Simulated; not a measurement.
# Fe2K2, a composed functional: a self-consistent calculation at fixed positions

Program: an electronic-structure code (development build), plane waves with its own PAW datasets. The cell is a known structure type with other elements put in, at an estimated volume. It was generated, and needn't be a real material.

## Input

Lengths are in Å, energies in eV and positions fractional. Keys for the starting density, mixing and convergence are left out.

```yaml
crystal:
  lattice:
    - [2.17507139, 3.76733067, 0.0]
    - [-2.17507139, 3.76733067, 0.0]
    - [0.0, 0.0, 5.4966087]
  atoms:
    - { symbol: Fe, position: [0.0, 0.0, 0.0] }
    - { symbol: Fe, position: [0.0, 0.0, 0.5] }
    - { symbol: K, position: [0.33333, 0.33334, 0.25] }
    - { symbol: K, position: [0.66666, 0.66667, 0.75] }
kpoints:
  mp_grid: { grid: [5, 5, 4], shift: [0.0, 0.0, 0.0] }
magnetization:
  spin_polarized: false
scf:
  occupations: { method: fermi_dirac }
  lower_state_search: "off"
hamiltonian:
  pseudopotentials: { kind: paw }
  xc: { exchange: r2scan, correlation: pbesol }
basis:
  ecutwfc: 500
```

## Result

- Free energy: -12059.9386 eV per cell, -3014.9846 eV per atom (its zero depends on the PAW datasets)
- Energy extrapolated to zero smearing: -12059.7062 eV per cell
- Valence electrons: 50
- k-points at the start of the run: 15
- Spin: not polarised

Electrons near each atom are the smooth valence density's integral over a sphere (radii in Å: Fe 1.40, K 1.40). The spheres may overlap, only waves up to 11 Å⁻¹ are summed, and the values aren't ionic charges.

| Atom | Electrons |
|---|---|
| Fe 1 | 15.33 |
| Fe 2 | 15.33 |
| K 3 | 8.04 |
| K 4 | 8.04 |

Long-wave Fourier components of the smooth valence density, as its integral over the cell times exp(-iG·r), in electrons:

| h k l | d, Å | Re | Im |
|---|---|---|---|
| 1 1 0 | 3.767 | 19.7 | 0.00 |
| 0 1 0 | 3.767 | 19.7 | 0.00 |
| 1 0 0 | 3.767 | 19.7 | 0.00 |
| 1 1 1 | 3.107 | 8.99 | 0.00 |
| 1 1 -1 | 3.107 | -8.99 | 0.00 |
| 0 1 1 | 3.107 | -8.99 | 0.00 |
| 0 1 -1 | 3.107 | 8.99 | 0.00 |
| 1 0 1 | 3.107 | -8.99 | 0.00 |
| 1 0 -1 | 3.107 | 8.99 | 0.00 |
| 0 0 2 | 2.748 | 12.5 | 0.00 |
| 0 1 2 | 2.220 | 22.2 | 0.00 |
| 0 1 -2 | 2.220 | 22.2 | 0.00 |
| 1 0 2 | 2.220 | 22.2 | 0.00 |
| 1 0 -2 | 2.220 | 22.2 | 0.00 |

This state isn't known to be the ground state.
